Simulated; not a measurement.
# Bi2Tm2S4, PBE +U: a self-consistent calculation at fixed positions

Program: an electronic-structure code (development build), plane waves with its own PAW datasets. The cell is a known structure type with other elements put in, at an estimated volume. It was generated, and needn't be a real material.

## Input

Lengths are in Å, energies in eV and positions fractional. Keys for the starting density, mixing and convergence are left out.

```yaml
crystal:
  lattice:
    - [0.0, 6.9203531, 0.0]
    - [3.9954745, 0.0, 0.0]
    - [0.0, -2.30678437, 7.12569159]
  atoms:
    - { symbol: Bi, position: [0.0, 0.0, 0.0], spin: 0.6 }
    - { symbol: Bi, position: [0.5, 0.5, 0.0], spin: 0.6 }
    - { symbol: Tm, position: [0.0, 0.5, 0.5], spin: 0.09 }
    - { symbol: Tm, position: [0.5, 0.0, 0.5], spin: 0.09 }
    - { symbol: S, position: [0.23773, 0.5, 0.21319], spin: 0.6 }
    - { symbol: S, position: [0.73773, 0.0, 0.21319], spin: 0.6 }
    - { symbol: S, position: [0.26227, 0.0, 0.78681], spin: 0.6 }
    - { symbol: S, position: [0.76227, 0.5, 0.78681], spin: 0.6 }
kpoints:
  mp_grid: { grid: [3, 5, 3], shift: [0.0, 0.0, 0.5] }
magnetization:
  spin_polarized: true
scf:
  occupations: { method: cold, width: 0.0922 }
  lower_state_search: "off"
hamiltonian:
  pseudopotentials: { kind: paw }
  xc: pbe
  hubbard:
    projectors: all-electron-ortho-atomic
    sites: [{ species: Tm, l: f, u_eff: 3.13 }]
basis:
  ecutwfc: 420
```

## Result

- Free energy: -54229.5026 eV per cell, -6778.6878 eV per atom (its zero depends on the PAW datasets)
- Valence electrons: 100
- Spin: collinear
- Total spin moment of the cell: about 2.1 μB

Electrons near each atom are the smooth valence density's integral over a sphere (radii in Å: Bi 1.40, Tm 1.40, S 1.32). The spheres may overlap, only waves up to 11 Å⁻¹ are summed, and the values aren't ionic charges. The spin moments are the program's own, from other spheres that don't overlap.

| Atom | Electrons | Spin moment, μB |
|---|---|---|
| Bi 1 | 12.76 | 0.00 |
| Bi 2 | 12.76 | 0.00 |
| Tm 3 | 20.79 | 1.02 |
| Tm 4 | 20.79 | 1.02 |
| S 5 | 5.35 | 0.00 |
| S 6 | 5.35 | 0.00 |
| S 7 | 5.35 | 0.00 |
| S 8 | 5.35 | 0.00 |

Long-wave Fourier components of the smooth valence density, as its integral over the cell times exp(-iG·r), in electrons:

| h k l | d, Å | Re | Im |
|---|---|---|---|
| 0 0 1 | 7.126 | -11.2 | 0.00 |
| 0 0 2 | 3.563 | 40.7 | 0.00 |
| 1 1 0 | 3.416 | -17.1 | 0.00 |
| 1 -1 0 | 3.416 | -17.1 | 0.00 |
| 2 0 -1 | 3.416 | -17.1 | 0.00 |
| 1 1 -1 | 3.292 | 38.5 | 0.00 |
| 1 -1 -1 | 3.292 | 38.5 | 0.00 |
| 2 0 0 | 3.292 | 38.4 | 0.00 |
| 1 1 1 | 2.905 | 55.9 | 0.00 |
| 1 -1 1 | 2.905 | 55.9 | 0.00 |
| 2 0 -2 | 2.905 | 55.9 | 0.00 |
| 1 1 -2 | 2.690 | -19.1 | 0.00 |
| 1 -1 -2 | 2.690 | -19.1 | 0.00 |
| 2 0 1 | 2.690 | -19.1 | 0.00 |

This state isn't known to be the ground state. An open f shell has many self-consistent states, and a run often ends in a higher one.
